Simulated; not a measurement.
# Bi2CsF4Lu, a composed functional: a self-consistent calculation at fixed positions

Program: an electronic-structure code (development build), plane waves with its own PAW datasets. The cell is a known structure type with other elements put in, at an estimated volume. It was generated, and needn't be a real material.

## Input

Lengths are in Å, energies in eV and positions fractional. Keys for the starting density, mixing and convergence are left out.

```yaml
crystal:
  lattice:
    - [4.009212, 0.0, 0.0]
    - [0.0, 4.009212, 0.0]
    - [0.0, 0.0, 9.884027]
  atoms:
    - { symbol: Bi, position: [0.5, 0.5, 0.7428] }
    - { symbol: Bi, position: [0.5, 0.5, 0.2572] }
    - { symbol: Cs, position: [0.0, 0.0, 0.5] }
    - { symbol: F, position: [0.5, 0.0, 0.86] }
    - { symbol: F, position: [0.0, 0.5, 0.86] }
    - { symbol: F, position: [0.5, 0.0, 0.14] }
    - { symbol: F, position: [0.0, 0.5, 0.14] }
    - { symbol: Lu, position: [0.0, 0.0, 0.0] }
kpoints:
  mp_grid: { grid: [5, 5, 2], shift: [0.0, 0.0, 0.0] }
magnetization:
  spin_polarized: false
scf:
  occupations: { method: gaussian, width: 0.0316 }
  lower_state_search: "off"
hamiltonian:
  pseudopotentials: { kind: paw }
  xc: { exchange: rpbe, correlation: pbe }
basis:
  ecutwfc: 420
```

## Result

- Free energy: -48489.5447 eV per cell, -6061.1931 eV per atom (its zero depends on the PAW datasets)
- Energy extrapolated to zero smearing: -48489.5435 eV per cell
- Valence electrons: 92
- k-points at the start of the run: 12
- Spin: not polarised

Electrons near each atom are the smooth valence density's integral over a sphere (radii in Å: Bi 1.40, Cs 1.40, F 0.96, Lu 1.40). The spheres may overlap, only waves up to 11 Å⁻¹ are summed, and the values aren't ionic charges.

| Atom | Electrons |
|---|---|
| Bi 1 | 12.86 |
| Bi 2 | 12.86 |
| Cs 3 | 6.74 |
| F 4 | 6.74 |
| F 5 | 6.74 |
| F 6 | 6.74 |
| F 7 | 6.74 |
| Lu 8 | 22.61 |

Long-wave Fourier components of the smooth valence density, as its integral over the cell times exp(-iG·r), in electrons:

| h k l | d, Å | Re | Im |
|---|---|---|---|
| 0 0 1 | 9.884 | 31.8 | 0.00 |
| 0 0 2 | 4.942 | -0.82 | 0.00 |
| 0 1 0 | 4.009 | 3.83 | 0.00 |
| 1 0 0 | 4.009 | 3.83 | 0.00 |
| 0 1 1 | 3.715 | 15.6 | 0.00 |
| 0 1 -1 | 3.715 | 15.6 | 0.00 |
| 1 0 1 | 3.715 | 15.6 | 0.00 |
| 1 0 -1 | 3.715 | 15.6 | 0.00 |
| 0 0 3 | 3.295 | -2.83 | 0.00 |
| 0 1 2 | 3.114 | 36.9 | 0.00 |
| 0 1 -2 | 3.114 | 36.9 | 0.00 |
| 1 0 2 | 3.114 | 36.9 | 0.00 |
| 1 0 -2 | 3.114 | 36.9 | 0.00 |
| 1 1 0 | 2.835 | 12.9 | 0.00 |

This state isn't known to be the ground state.
